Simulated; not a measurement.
# LiTl2F6Ga, PBE: a self-consistent calculation at fixed positions

Program: an electronic-structure code (development build), plane waves with its own PAW datasets. The cell is a known structure type with other elements put in, then strained and with its atoms displaced. It was generated, and needn't be a real material.

## Input

Lengths are in Å, energies in eV and positions fractional. Keys for the starting density, mixing and convergence are left out.

```yaml
crystal:
  lattice:
    - [2.965354, 4.998753, -0.019066]
    - [-2.994084, 5.01534, 0.064566]
    - [-0.068068, 0.02138, 4.679862]
  atoms:
    - { symbol: Li, position: [0.001086, 0.993818, 0.492403] }
    - { symbol: Tl, position: [0.33315, 0.342172, 0.273839] }
    - { symbol: Tl, position: [0.667062, 0.665634, 0.730345] }
    - { symbol: F, position: [0.133576, 0.141128, 0.759361] }
    - { symbol: F, position: [0.714972, 0.143553, 0.76178] }
    - { symbol: F, position: [0.141707, 0.723563, 0.75386] }
    - { symbol: F, position: [0.277444, 0.863302, 0.238816] }
    - { symbol: F, position: [0.861884, 0.859055, 0.228004] }
    - { symbol: F, position: [0.860939, 0.27822, 0.235282] }
    - { symbol: Ga, position: [0.995315, 0.99943, 0.994846] }
kpoints:
  mp_grid: { grid: [4, 4, 4], shift: [0.5, 0.0, 0.0] }
magnetization:
  spin_polarized: false
scf:
  occupations: { method: fermi_dirac }
  lower_state_search: "off"
hamiltonian:
  pseudopotentials: { kind: paw }
  xc: pbe
basis:
  ecutwfc: 420
```

## Result

- Free energy: -31731.7957 eV per cell, -3173.1796 eV per atom (its zero depends on the PAW datasets)
- Energy extrapolated to zero smearing: -31731.7957 eV per cell
- Valence electrons: 84
- k-points at the start of the run: 32
- Spin: not polarised

Electrons near each atom are the smooth valence density's integral over a sphere (radii in Å: Li 1.40, Tl 1.40, F 0.96, Ga 1.40). The spheres may overlap, only waves up to 11 Å⁻¹ are summed, and the values aren't ionic charges.

| Atom | Electrons |
|---|---|
| Li 1 | 5.07 |
| Tl 2 | 11.10 |
| Tl 3 | 11.10 |
| F 4 | 6.79 |
| F 5 | 6.78 |
| F 6 | 6.77 |
| F 7 | 6.77 |
| F 8 | 6.81 |
| F 9 | 6.76 |
| Ga 10 | 14.78 |

Long-wave Fourier components of the smooth valence density, as its integral over the cell times exp(-iG·r), in electrons:

| h k l | d, Å | Re | Im |
|---|---|---|---|
| 0 1 0 | 5.132 | 17.1 | 0.21 |
| 1 0 0 | 5.108 | 17.6 | 0.29 |
| 1 1 0 | 5.007 | 18.3 | 0.52 |
| 0 0 1 | 4.678 | 8.68 | 0.34 |
| 0 1 1 | 3.509 | 3.00 | 0.46 |
| 1 0 -1 | 3.485 | 16.9 | 1.13 |
| 1 1 1 | 3.434 | 16.5 | 0.32 |
| 1 0 1 | 3.416 | 2.47 | 1.18 |
| 0 1 -1 | 3.408 | 16.4 | -0.38 |
| 1 1 -1 | 3.403 | 2.09 | 0.10 |
| 1 -1 0 | 2.979 | 16.3 | 0.22 |
| 1 2 0 | 2.919 | 16.2 | -0.37 |
| 2 1 0 | 2.905 | 16.1 | -0.50 |
| 0 2 0 | 2.566 | -8.47 | 0.64 |

This state isn't known to be the ground state.
